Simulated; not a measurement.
# O8B4Ni2, a composed functional: a self-consistent calculation at fixed positions

Program: an electronic-structure code (development build), plane waves with its own PAW datasets. The cell is disordered. It was generated, and needn't be a real material.

## Input

Lengths are in Å, energies in eV and positions fractional. Keys for the starting density, mixing and convergence are left out.

```yaml
crystal:
  lattice:
    - [5.223067, 0.497078, 0.496294]
    - [1.131172, 4.888663, 0.754232]
    - [0.469133, -0.359112, 4.870932]
  atoms:
    - { symbol: O, position: [0.497198, 0.214825, 0.645419] }
    - { symbol: O, position: [0.905236, 0.797371, 0.012736] }
    - { symbol: O, position: [0.909014, 0.374707, 0.974302] }
    - { symbol: O, position: [0.030635, 0.216833, 0.294515] }
    - { symbol: B, position: [0.011815, 0.838148, 0.364795] }
    - { symbol: B, position: [0.982008, 0.468826, 0.58197] }
    - { symbol: B, position: [0.869359, 0.107049, 0.69588] }
    - { symbol: B, position: [0.571605, 0.618765, 0.65933] }
    - { symbol: Ni, position: [0.309867, 0.443717, 0.043522] }
    - { symbol: Ni, position: [0.249994, 0.977639, 0.917758] }
    - { symbol: O, position: [0.352054, 0.054861, 0.422305] }
    - { symbol: O, position: [0.614924, 0.672282, 0.047107] }
    - { symbol: O, position: [0.318413, 0.538262, 0.475634] }
    - { symbol: O, position: [0.66934, 0.394474, 0.316438] }
kpoints:
  mp_grid: { grid: [4, 4, 4], shift: [0.0, 0.0, 0.5] }
magnetization:
  spin_polarized: false
scf:
  occupations: { method: cold, width: 0.0565 }
  lower_state_search: "off"
hamiltonian:
  pseudopotentials: { kind: paw }
  xc: { exchange: r2scan, correlation: pbesol }
basis:
  ecutwfc: 500
```

## Result

- Free energy: -16845.7632 eV per cell, -1203.2688 eV per atom (its zero depends on the PAW datasets)
- Energy extrapolated to zero smearing: -16845.7638 eV per cell
- Valence electrons: 96
- k-points at the start of the run: 32
- Spin: not polarised

Electrons near each atom are the smooth valence density's integral over a sphere (radii in Å: O 0.95, B 1.15, Ni 1.38). The spheres may overlap, only waves up to 11 Å⁻¹ are summed, and the values aren't ionic charges.

| Atom | Electrons |
|---|---|
| O 1 | 5.50 |
| O 2 | 5.47 |
| O 3 | 5.52 |
| O 4 | 5.54 |
| B 5 | 2.32 |
| B 6 | 2.48 |
| B 7 | 2.34 |
| B 8 | 2.31 |
| Ni 9 | 17.31 |
| Ni 10 | 17.50 |
| O 11 | 5.42 |
| O 12 | 5.44 |
| O 13 | 5.58 |
| O 14 | 5.46 |

Long-wave Fourier components of the smooth valence density, as its integral over the cell times exp(-iG·r), in electrons:

| h k l | d, Å | Re | Im |
|---|---|---|---|
| 1 0 0 | 4.919 | -5.43 | -24.5 |
| 0 0 1 | 4.821 | 23.0 | -3.35 |
| 0 1 0 | 4.793 | -6.54 | -9.73 |
| 1 1 0 | 4.147 | 2.93 | -6.16 |
| 1 0 1 | 3.754 | 7.44 | -14.4 |
| 0 1 1 | 3.473 | -5.70 | 18.2 |
| 1 1 1 | 3.447 | 0.57 | -6.41 |
| 0 1 -1 | 3.329 | 0.65 | -4.61 |
| 1 0 -1 | 3.199 | 1.15 | -9.87 |
| 1 -1 0 | 2.994 | 10.5 | -7.51 |
| 1 1 -1 | 2.908 | -3.79 | -2.63 |
| 1 -1 1 | 2.627 | 19.0 | -5.48 |
| 2 1 0 | 2.537 | 2.85 | -7.15 |
| 1 2 0 | 2.484 | -3.91 | -21.2 |

This state isn't known to be the ground state.
